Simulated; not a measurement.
# S6Gd2, PBE +U: a self-consistent calculation at fixed positions

Program: an electronic-structure code (development build), plane waves with its own PAW datasets. The cell is a known structure type with other elements put in, at an estimated volume. It was generated, and needn't be a real material.

## Input

Lengths are in Å, energies in eV and positions fractional. Keys for the starting density, mixing and convergence are left out.

```yaml
crystal:
  lattice:
    - [4.42314616, 0.0, 4.42314616]
    - [0.0, 4.42314616, 0.0]
    - [4.42314616, 0.0, -4.42314616]
  atoms:
    - { symbol: S, position: [0.25, 0.5, 0.75] }
    - { symbol: S, position: [0.75, 0.5, 0.25] }
    - { symbol: S, position: [0.0, 0.0, 0.5] }
    - { symbol: S, position: [0.5, 0.0, 0.0] }
    - { symbol: S, position: [0.25, 0.5, 0.25] }
    - { symbol: S, position: [0.75, 0.5, 0.75] }
    - { symbol: Gd, position: [0.0, 0.0, 0.0] }
    - { symbol: Gd, position: [0.5, 0.0, 0.5] }
kpoints:
  mp_grid: { grid: [3, 4, 3], shift: [0.0, 0.5, 0.0] }
magnetization:
  spin_polarized: true
scf:
  occupations: { method: fermi_dirac }
hamiltonian:
  pseudopotentials: { kind: paw }
  xc: pbe
  hubbard:
    projectors: atomic
    sites: [{ species: Gd, l: f, u: 3.69, j: 0.68 }]
basis:
  ecutwfc: 420
```

## Result

- Free energy: -24081.3062 eV per cell, -3010.1633 eV per atom (its zero depends on the PAW datasets)
- Energy extrapolated to zero smearing: -24081.1941 eV per cell
- Valence electrons: 72
- k-points at the start of the run: 6
- Spin: collinear
- Total spin moment of the cell: about 13.7 μB

Electrons near each atom are the smooth valence density's integral over a sphere (radii in Å: S 1.32, Gd 1.40). The spheres may overlap, only waves up to 11 Å⁻¹ are summed, and the values aren't ionic charges. The spin moments are the program's own, from other spheres that don't overlap.

| Atom | Electrons | Spin moment, μB |
|---|---|---|
| S 1 | 5.05 | -0.06 |
| S 2 | 5.05 | -0.06 |
| S 3 | 5.05 | -0.07 |
| S 4 | 5.05 | -0.07 |
| S 5 | 5.05 | -0.06 |
| S 6 | 5.05 | -0.06 |
| Gd 7 | 15.45 | 6.98 |
| Gd 8 | 15.45 | 6.98 |

Long-wave Fourier components of the smooth valence density, as its integral over the cell times exp(-iG·r), in electrons:

| h k l | d, Å | Re | Im |
|---|---|---|---|
| 0 1 0 | 4.423 | 18.4 | 0.00 |
| 1 0 1 | 4.423 | 18.4 | 0.00 |
| 1 0 -1 | 4.423 | 18.4 | 0.00 |
| 0 0 2 | 3.128 | 15.7 | 0.00 |
| 1 1 1 | 3.128 | 15.7 | 0.00 |
| 1 1 -1 | 3.128 | 15.7 | 0.00 |
| 1 -1 1 | 3.128 | 15.7 | 0.00 |
| 1 -1 -1 | 3.128 | 15.7 | 0.00 |
| 2 0 0 | 3.128 | 15.7 | 0.00 |
| 0 1 2 | 2.554 | 28.8 | 0.00 |
| 0 1 -2 | 2.554 | 28.8 | 0.00 |
| 2 1 0 | 2.554 | 28.8 | 0.00 |
| 2 -1 0 | 2.554 | 28.8 | 0.00 |
| 0 2 0 | 2.212 | 22.1 | 0.00 |

This state isn't known to be the ground state.
